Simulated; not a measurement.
# Ag2Ga2S4Se, a composed functional: a self-consistent calculation at fixed positions

Program: an electronic-structure code (development build), plane waves with its own PAW datasets. The cell is a crystal's, with a point defect. It was generated, and needn't be a real material.

## Input

Lengths are in Å, energies in eV and positions fractional. Keys for the starting density, mixing and convergence are left out.

```yaml
crystal:
  lattice:
    - [0.021243, 6.064647, 0.02489]
    - [5.980142, 0.021243, 0.051676]
    - [2.954533, 3.020712, -5.423045]
  atoms:
    - { symbol: Ag, position: [0.974292, 0.988584, 0.02059] }
    - { symbol: Ag, position: [0.739866, 0.250405, 0.505975] }
    - { symbol: Ga, position: [0.49502, 0.501211, 0.973572] }
    - { symbol: Ga, position: [0.242494, 0.747264, 0.510917] }
    - { symbol: S, position: [0.360121, 0.372405, 0.761893] }
    - { symbol: S, position: [0.56946, 0.108945, 0.258415] }
    - { symbol: S, position: [0.865055, 0.864257, 0.761477] }
    - { symbol: S, position: [0.163374, 0.640594, 0.258072] }
    - { symbol: Se, position: [0.190005, 0.134384, 0.328119] }
kpoints:
  mp_grid: { grid: [4, 4, 4], shift: [0.0, 0.0, 0.0] }
magnetization:
  spin_polarized: false
scf:
  occupations: { method: tetrahedron }
  lower_state_search: "off"
hamiltonian:
  pseudopotentials: { kind: paw }
  xc: { exchange: r2scan, correlation: pbe }
total_charge: -1
basis:
  ecutwfc: 500
```

## Result

- Free energy: -31878.0048 eV per cell, -3542.0005 eV per atom (its zero depends on the PAW datasets)
- Valence electrons: 105
- k-points at the start of the run: 36
- Spin: not polarised

Electrons near each atom are the smooth valence density's integral over a sphere (radii in Å: Ag 1.40, Ga 1.40, S 1.32, Se 1.40). The spheres may overlap, only waves up to 11 Å⁻¹ are summed, and the values aren't ionic charges.

| Atom | Electrons |
|---|---|
| Ag 1 | 18.05 |
| Ag 2 | 18.06 |
| Ga 3 | 12.11 |
| Ga 4 | 12.36 |
| S 5 | 5.43 |
| S 6 | 5.63 |
| S 7 | 5.44 |
| S 8 | 5.44 |
| Se 9 | 15.68 |

Long-wave Fourier components of the smooth valence density, as its integral over the cell times exp(-iG·r), in electrons:

| h k l | d, Å | Re | Im |
|---|---|---|---|
| 0 0 1 | 5.461 | -6.64 | -11.4 |
| 1 0 0 | 5.320 | 8.00 | -7.60 |
| 1 0 1 | 5.284 | -9.60 | -3.36 |
| 0 1 0 | 5.283 | 14.6 | -13.5 |
| 0 1 1 | 5.207 | -7.55 | -1.53 |
| 1 1 1 | 4.273 | -8.36 | 13.5 |
| 1 -1 0 | 4.243 | 12.4 | -4.11 |
| 1 1 0 | 3.395 | 39.8 | 6.53 |
| 1 -1 1 | 3.361 | 37.7 | 6.13 |
| 1 -1 -1 | 3.340 | 45.4 | 3.35 |
| 1 1 2 | 3.336 | 56.5 | -8.53 |
| 0 1 -1 | 3.133 | 7.52 | 19.1 |
| 1 0 -1 | 3.132 | 12.2 | 8.68 |
| 1 0 2 | 3.110 | 11.1 | 9.74 |

This state isn't known to be the ground state.
